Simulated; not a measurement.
# Eu2, PBE: a self-consistent calculation at fixed positions

Program: an electronic-structure code (development build), plane waves with its own PAW datasets. The cell is strained, with displaced atoms. It was generated, and needn't be a real material.

## Input

Lengths are in Å, energies in eV and positions fractional. Keys for the starting density, mixing and convergence are left out.

```yaml
crystal:
  lattice:
    - [0.000463, 4.724984, 4.725639]
    - [2.363502, -2.362696, 2.363255]
    - [2.363505, 2.362929, -2.363025]
  atoms:
    - { symbol: Eu, position: [0.049766, 0.997809, 0.983773] }
    - { symbol: Eu, position: [0.485598, 0.540772, 0.549335] }
kpoints:
  mp_grid: { grid: [3, 5, 5], shift: [0.0, 0.5, 0.5] }
magnetization:
  spin_polarized: false
scf:
  occupations: { method: fermi_dirac }
  lower_state_search: "off"
hamiltonian:
  pseudopotentials: { kind: paw }
  xc: pbe
basis:
  ecutwfc: 420
```

## Result

- Free energy: -17518.7067 eV per cell, -8759.3534 eV per atom (its zero depends on the PAW datasets)
- Energy extrapolated to zero smearing: -17517.7715 eV per cell
- Valence electrons: 34
- k-points at the start of the run: 38
- Spin: not polarised

Electrons near each atom are the smooth valence density's integral over a sphere (radii in Å: Eu 1.40). The spheres may overlap, only waves up to 11 Å⁻¹ are summed, and the values aren't ionic charges.

| Atom | Electrons |
|---|---|
| Eu 1 | 14.65 |
| Eu 2 | 14.65 |

Long-wave Fourier components of the smooth valence density, as its integral over the cell times exp(-iG·r), in electrons:

| h k l | d, Å | Re | Im |
|---|---|---|---|
| 1 0 0 | 6.683 | -0.66 | -5.93 |
| 0 0 1 | 3.859 | 0.49 | 4.70 |
| 0 1 0 | 3.859 | 0.38 | 3.09 |
| 1 1 0 | 3.342 | 20.4 | -4.81 |
| 1 0 1 | 3.342 | 20.5 | -4.47 |
| 1 0 -1 | 3.342 | 19.2 | -0.14 |
| 0 1 -1 | 3.342 | 20.9 | -0.36 |
| 1 -1 0 | 3.342 | 19.7 | 0.20 |
| 2 0 0 | 3.341 | 18.8 | -4.24 |
| 1 1 -1 | 2.989 | -0.66 | -5.13 |
| 1 -1 1 | 2.989 | -0.23 | -2.48 |
| 2 1 0 | 2.526 | -1.46 | -4.08 |
| 2 0 1 | 2.526 | -1.02 | -3.02 |
| 2 0 -1 | 2.526 | -1.11 | -9.31 |

This state isn't known to be the ground state.
